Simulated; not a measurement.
# N3Si3B, LC-ωPBE: a self-consistent calculation at fixed positions

Program: an electronic-structure code (development build), plane waves with its own PAW datasets. The cell is a known structure type with other elements put in, at an estimated volume. It was generated, and needn't be a real material.

## Input

Lengths are in Å, energies in eV and positions fractional. Keys for the starting density, mixing and convergence are left out.

```yaml
crystal:
  lattice:
    - [3.154231, 0.0, 0.0]
    - [0.0, 3.154231, 0.0]
    - [0.0, 0.0, 7.299148]
  atoms:
    - { symbol: "N", position: [0.0, 0.0, 0.3354] }
    - { symbol: "N", position: [0.0, 0.0, 0.6646] }
    - { symbol: Si, position: [0.5, 0.5, 0.2778] }
    - { symbol: Si, position: [0.5, 0.5, 0.7222] }
    - { symbol: "N", position: [0.5, 0.5, 0.0] }
    - { symbol: Si, position: [0.0, 0.0, 0.0] }
    - { symbol: B, position: [0.0, 0.0, 0.5] }
kpoints:
  mp_grid: { grid: [4, 4, 2], shift: [0, 0, 0] }
magnetization:
  spin_polarized: false
scf:
  occupations: { method: fermi_dirac }
hamiltonian:
  pseudopotentials: { kind: paw }
  xc: lc_wpbe
basis:
  ecutwfc: 420
```

## Result

The hybrid ran on the mesh above. Its free energy and density were then corrected to a 6×6×3 mesh, by adding the change that a PBE run showed between the two meshes.

- Free energy: -3210.7839 eV per cell, -458.6834 eV per atom (its zero depends on the PAW datasets)
- Valence electrons: 30
- k-points at the start of the run: 12
- Spin: not polarised

Electrons near each atom are the smooth valence density's integral over a sphere (radii in Å: N 1.02, Si 1.40, B 1.15). The spheres may overlap, only waves up to 11 Å⁻¹ are summed, and the values aren't ionic charges.

| Atom | Electrons |
|---|---|
| N 1 | 5.36 |
| N 2 | 5.36 |
| Si 3 | 3.32 |
| Si 4 | 3.32 |
| N 5 | 4.90 |
| Si 6 | 3.22 |
| B 7 | 5.48 |

Long-wave Fourier components of the smooth valence density, as its integral over the cell times exp(-iG·r), in electrons:

| h k l | d, Å | Re | Im |
|---|---|---|---|
| 0 0 1 | 7.299 | -0.71 | 0.00 |
| 0 0 2 | 3.650 | 0.69 | 0.00 |
| 0 1 0 | 3.154 | 3.76 | 0.00 |
| 1 0 0 | 3.154 | 3.76 | 0.00 |
| 0 1 1 | 2.895 | -6.65 | 0.00 |
| 0 1 -1 | 2.895 | -6.65 | 0.00 |
| 1 0 1 | 2.895 | -6.65 | 0.00 |
| 1 0 -1 | 2.895 | -6.65 | 0.00 |
| 0 0 3 | 2.433 | 8.54 | 0.00 |
| 0 1 2 | 2.386 | -3.48 | 0.00 |
| 0 1 -2 | 2.386 | -3.48 | 0.00 |
| 1 0 2 | 2.386 | -3.48 | 0.00 |
| 1 0 -2 | 2.386 | -3.48 | 0.00 |
| 1 1 0 | 2.230 | 9.26 | 0.00 |

This state isn't known to be the ground state.
